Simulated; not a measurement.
# Rh3BTm, PBE: a self-consistent calculation at fixed positions

Program: an electronic-structure code (development build), plane waves with its own PAW datasets. The cell is strained, with displaced atoms. It was generated, and needn't be a real material.

## Input

Lengths are in Å, energies in eV and positions fractional. Keys for the starting density, mixing and convergence are left out.

```yaml
crystal:
  lattice:
    - [3.939577, -0.016561, -0.032236]
    - [-0.016561, 4.111007, -0.010962]
    - [-0.032236, -0.010962, 3.964112]
  atoms:
    - { symbol: Rh, position: [0.988272, 0.503069, 0.51172] }
    - { symbol: Rh, position: [0.48794, 0.988839, 0.494723] }
    - { symbol: Rh, position: [0.49265, 0.491865, 0.998179] }
    - { symbol: B, position: [0.51831, 0.523551, 0.515061] }
    - { symbol: Tm, position: [0.972142, 0.007215, 0.006725] }
kpoints:
  mp_grid: { grid: [5, 5, 5], shift: [0.5, 0.0, 0.0] }
magnetization:
  spin_polarized: false
scf:
  occupations: { method: fermi_dirac }
  lower_state_search: "off"
hamiltonian:
  pseudopotentials: { kind: paw }
  xc: pbe
basis:
  ecutwfc: 420
```

## Result

- Free energy: -32277.6799 eV per cell, -6455.5360 eV per atom (its zero depends on the PAW datasets)
- Energy extrapolated to zero smearing: -32277.4126 eV per cell
- Valence electrons: 77
- k-points at the start of the run: 63
- Spin: not polarised

Electrons near each atom are the smooth valence density's integral over a sphere (radii in Å: Rh 1.40, B 1.15, Tm 1.40). The spheres may overlap, only waves up to 11 Å⁻¹ are summed, and the values aren't ionic charges.

| Atom | Electrons |
|---|---|
| Rh 1 | 16.85 |
| Rh 2 | 16.73 |
| Rh 3 | 16.82 |
| B 4 | 4.14 |
| Tm 5 | 21.19 |

Long-wave Fourier components of the smooth valence density, as its integral over the cell times exp(-iG·r), in electrons:

| h k l | d, Å | Re | Im |
|---|---|---|---|
| 0 1 0 | 4.111 | 3.23 | -0.02 |
| 0 0 1 | 3.964 | 3.32 | 0.10 |
| 1 0 0 | 3.939 | 3.04 | 2.77 |
| 0 1 -1 | 2.861 | 6.28 | -0.36 |
| 1 -1 0 | 2.856 | 5.96 | 2.32 |
| 0 1 1 | 2.845 | 6.20 | -4.34 |
| 1 1 0 | 2.832 | 6.16 | 0.53 |
| 1 0 -1 | 2.817 | 6.01 | 1.82 |
| 1 0 1 | 2.771 | 6.01 | 2.19 |
| 1 -1 -1 | 2.326 | 36.4 | 4.30 |
| 1 1 -1 | 2.322 | 36.6 | 5.11 |
| 1 -1 1 | 2.308 | 36.5 | 2.91 |
| 1 1 1 | 2.288 | 36.2 | 3.64 |
| 0 2 0 | 2.055 | 33.1 | 0.16 |

This state isn't known to be the ground state.
